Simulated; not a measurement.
# Ag2Cd2, PBE: a self-consistent calculation at fixed positions

Program: an electronic-structure code (development build), plane waves with its own PAW datasets. The cell is strained, with displaced atoms. It was generated, and needn't be a real material.

## Input

Lengths are in Å, energies in eV and positions fractional. Keys for the starting density, mixing and convergence are left out.

```yaml
crystal:
  lattice:
    - [3.425632, 0.01284, -3.410364]
    - [0.019644, 3.408703, 0.006804]
    - [3.40961, 0.026449, 3.394342]
  atoms:
    - { symbol: Ag, position: [0.989579, 0.048699, 0.008138] }
    - { symbol: Ag, position: [0.564888, 0.993303, 0.502451] }
    - { symbol: Cd, position: [0.986789, 0.470858, 0.471535] }
    - { symbol: Cd, position: [0.530689, 0.449257, 0.001162] }
kpoints:
  mp_grid: { grid: [4, 5, 4], shift: [0.0, 0.0, 0.5] }
magnetization:
  spin_polarized: false
scf:
  occupations: { method: fermi_dirac, width: 0.0688 }
  lower_state_search: "off"
hamiltonian:
  pseudopotentials: { kind: paw }
  xc: pbe
basis:
  ecutwfc: 420
```

## Result

- Free energy: -31689.6949 eV per cell, -7922.4237 eV per atom (its zero depends on the PAW datasets)
- Energy extrapolated to zero smearing: -31689.6885 eV per cell
- Valence electrons: 78
- k-points at the start of the run: 40
- Spin: not polarised

Electrons near each atom are the smooth valence density's integral over a sphere (radii in Å: Ag 1.40, Cd 1.40). The spheres may overlap, only waves up to 11 Å⁻¹ are summed, and the values aren't ionic charges.

| Atom | Electrons |
|---|---|
| Ag 1 | 18.09 |
| Ag 2 | 18.08 |
| Cd 3 | 18.80 |
| Cd 4 | 18.76 |

Long-wave Fourier components of the smooth valence density, as its integral over the cell times exp(-iG·r), in electrons:

| h k l | d, Å | Re | Im |
|---|---|---|---|
| 1 0 0 | 4.834 | 1.54 | 12.1 |
| 0 0 1 | 4.811 | 0.25 | -3.69 |
| 1 0 1 | 3.417 | -2.05 | -6.35 |
| 0 1 0 | 3.409 | -1.30 | -10.8 |
| 1 0 -1 | 3.402 | -2.45 | 0.42 |
| 0 1 1 | 2.796 | -0.98 | -3.91 |
| 1 1 0 | 2.793 | 0.80 | -0.33 |
| 1 -1 0 | 2.779 | -1.20 | 4.54 |
| 0 1 -1 | 2.767 | 0.30 | -7.69 |
| 1 1 1 | 2.427 | 41.3 | -0.69 |
| 2 0 0 | 2.417 | 39.1 | -8.62 |
| 1 -1 -1 | 2.413 | 39.6 | -8.66 |
| 0 0 2 | 2.405 | 42.5 | 2.39 |
| 1 1 -1 | 2.403 | 42.3 | -3.04 |

This state isn't known to be the ground state.
